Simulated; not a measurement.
# Ca4, PBE: a self-consistent calculation at fixed positions

Program: an electronic-structure code (development build), plane waves with its own PAW datasets. The cell is strained, with displaced atoms. It was generated, and needn't be a real material.

## Input

Lengths are in Å, energies in eV and positions fractional. Keys for the starting density, mixing and convergence are left out.

```yaml
crystal:
  lattice:
    - [-3.117002, 5.995776, 2.888273]
    - [2.634908, -3.06158, 5.421835]
    - [2.570837, 2.779347, -0.109081]
  atoms:
    - { symbol: Ca, position: [0.992067, 0.008692, 0.105766] }
    - { symbol: Ca, position: [0.024112, 0.471847, 0.5557] }
    - { symbol: Ca, position: [0.535105, 0.80763, 0.714326] }
    - { symbol: Ca, position: [0.554084, 0.211319, 0.179503] }
kpoints:
  mp_grid: { grid: [3, 3, 5], shift: [0.5, 0.5, 0.5] }
magnetization:
  spin_polarized: false
scf:
  occupations: { method: fermi_dirac }
  lower_state_search: "off"
hamiltonian:
  pseudopotentials: { kind: paw }
  xc: pbe
basis:
  ecutwfc: 420
```

## Result

- Free energy: -7266.6300 eV per cell, -1816.6575 eV per atom (its zero depends on the PAW datasets)
- Energy extrapolated to zero smearing: -7266.5436 eV per cell
- Valence electrons: 40
- k-points at the start of the run: 23
- Spin: not polarised

Electrons near each atom are the smooth valence density's integral over a sphere (radii in Å: Ca 1.40). The spheres may overlap, only waves up to 11 Å⁻¹ are summed, and the values aren't ionic charges.

| Atom | Electrons |
|---|---|
| Ca 1 | 8.35 |
| Ca 2 | 8.33 |
| Ca 3 | 8.38 |
| Ca 4 | 8.38 |

Long-wave Fourier components of the smooth valence density, as its integral over the cell times exp(-iG·r), in electrons:

| h k l | d, Å | Re | Im |
|---|---|---|---|
| 1 0 0 | 6.867 | 0.59 | 3.92 |
| 0 1 0 | 6.594 | 5.26 | -2.29 |
| 1 -1 0 | 5.325 | -5.11 | 4.63 |
| 1 1 0 | 4.337 | -3.23 | 0.93 |
| 1 0 1 | 3.660 | -0.99 | -0.64 |
| 0 0 1 | 3.612 | 0.35 | -1.28 |
| 2 0 0 | 3.433 | 22.1 | -7.64 |
| 1 -1 1 | 3.401 | -1.78 | -8.29 |
| 2 -1 0 | 3.334 | 4.84 | 1.30 |
| 0 2 0 | 3.297 | 1.78 | 2.54 |
| 1 -2 0 | 3.239 | 19.9 | -3.36 |
| 0 1 -1 | 3.205 | 20.2 | 1.89 |
| 0 1 1 | 3.133 | -0.13 | -7.55 |
| 1 1 1 | 3.031 | 20.1 | -5.29 |

This state isn't known to be the ground state.
